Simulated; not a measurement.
# Mo4O8, PBE: a self-consistent calculation at fixed positions

Program: an electronic-structure code (development build), plane waves with its own PAW datasets. The cell matches entry 9009090 of the Crystallography Open Database, at 1.050 times its volume per atom.

## Input

Lengths are in Å, energies in eV and positions fractional. Keys for the starting density, mixing and convergence are left out.

```yaml
crystal:
  lattice:
    - [2.741067, 0.0, 4.886243]
    - [0.0, 4.92095, 0.0]
    - [-5.675049, 0.0, 0.0]
  atoms:
    - { symbol: Mo, position: [0.017, 0.0, 0.785] }
    - { symbol: Mo, position: [0.483, 0.5, 0.715] }
    - { symbol: Mo, position: [0.983, 0.0, 0.215] }
    - { symbol: Mo, position: [0.517, 0.5, 0.285] }
    - { symbol: O, position: [0.24, 0.21, 0.13] }
    - { symbol: O, position: [0.26, 0.71, 0.37] }
    - { symbol: O, position: [0.76, 0.79, 0.87] }
    - { symbol: O, position: [0.74, 0.29, 0.63] }
    - { symbol: O, position: [0.3, 0.7, 0.91] }
    - { symbol: O, position: [0.2, 0.2, 0.59] }
    - { symbol: O, position: [0.7, 0.3, 0.09] }
    - { symbol: O, position: [0.8, 0.8, 0.41] }
kpoints:
  mp_grid: { grid: [4, 4, 4], shift: [0.5, 0.0, 0.0] }
magnetization:
  spin_polarized: false
scf:
  occupations: { method: fermi_dirac }
  lower_state_search: "off"
hamiltonian:
  pseudopotentials: { kind: paw }
  xc: pbe
basis:
  ecutwfc: 420
```

## Result

- Free energy: -24366.8474 eV per cell, -2030.5706 eV per atom (its zero depends on the PAW datasets)
- Energy extrapolated to zero smearing: -24366.7976 eV per cell
- Valence electrons: 104
- k-points at the start of the run: 24
- Spin: not polarised

Electrons near each atom are the smooth valence density's integral over a sphere (radii in Å: Mo 1.40, O 0.95). The spheres may overlap, only waves up to 11 Å⁻¹ are summed, and the values aren't ionic charges.

| Atom | Electrons |
|---|---|
| Mo 1 | 13.16 |
| Mo 2 | 13.16 |
| Mo 3 | 13.16 |
| Mo 4 | 13.16 |
| O 5 | 5.77 |
| O 6 | 5.77 |
| O 7 | 5.77 |
| O 8 | 5.77 |
| O 9 | 5.72 |
| O 10 | 5.72 |
| O 11 | 5.72 |
| O 12 | 5.72 |

Long-wave Fourier components of the smooth valence density, as its integral over the cell times exp(-iG·r), in electrons:

| h k l | d, Å | Re | Im |
|---|---|---|---|
| 1 0 -1 | 4.865 | 4.94 | 0.00 |
| 0 1 1 | 3.490 | 5.98 | 0.00 |
| 0 1 -1 | 3.490 | 5.98 | 0.00 |
| 1 1 0 | 3.467 | 36.4 | 0.00 |
| 1 -1 0 | 3.467 | 36.4 | 0.00 |
| 1 1 -1 | 3.460 | -0.16 | 0.00 |
| 1 -1 -1 | 3.460 | 0.16 | 0.00 |
| 1 0 1 | 2.849 | 1.93 | 0.00 |
| 0 0 2 | 2.475 | -16.2 | 0.00 |
| 1 1 1 | 2.466 | 3.35 | 0.00 |
| 1 -1 1 | 2.466 | -3.35 | 0.00 |
| 0 2 0 | 2.461 | -1.31 | 0.00 |
| 1 1 -2 | 2.458 | -14.1 | 0.00 |
| 1 -1 -2 | 2.458 | -14.1 | 0.00 |

This state isn't known to be the ground state.
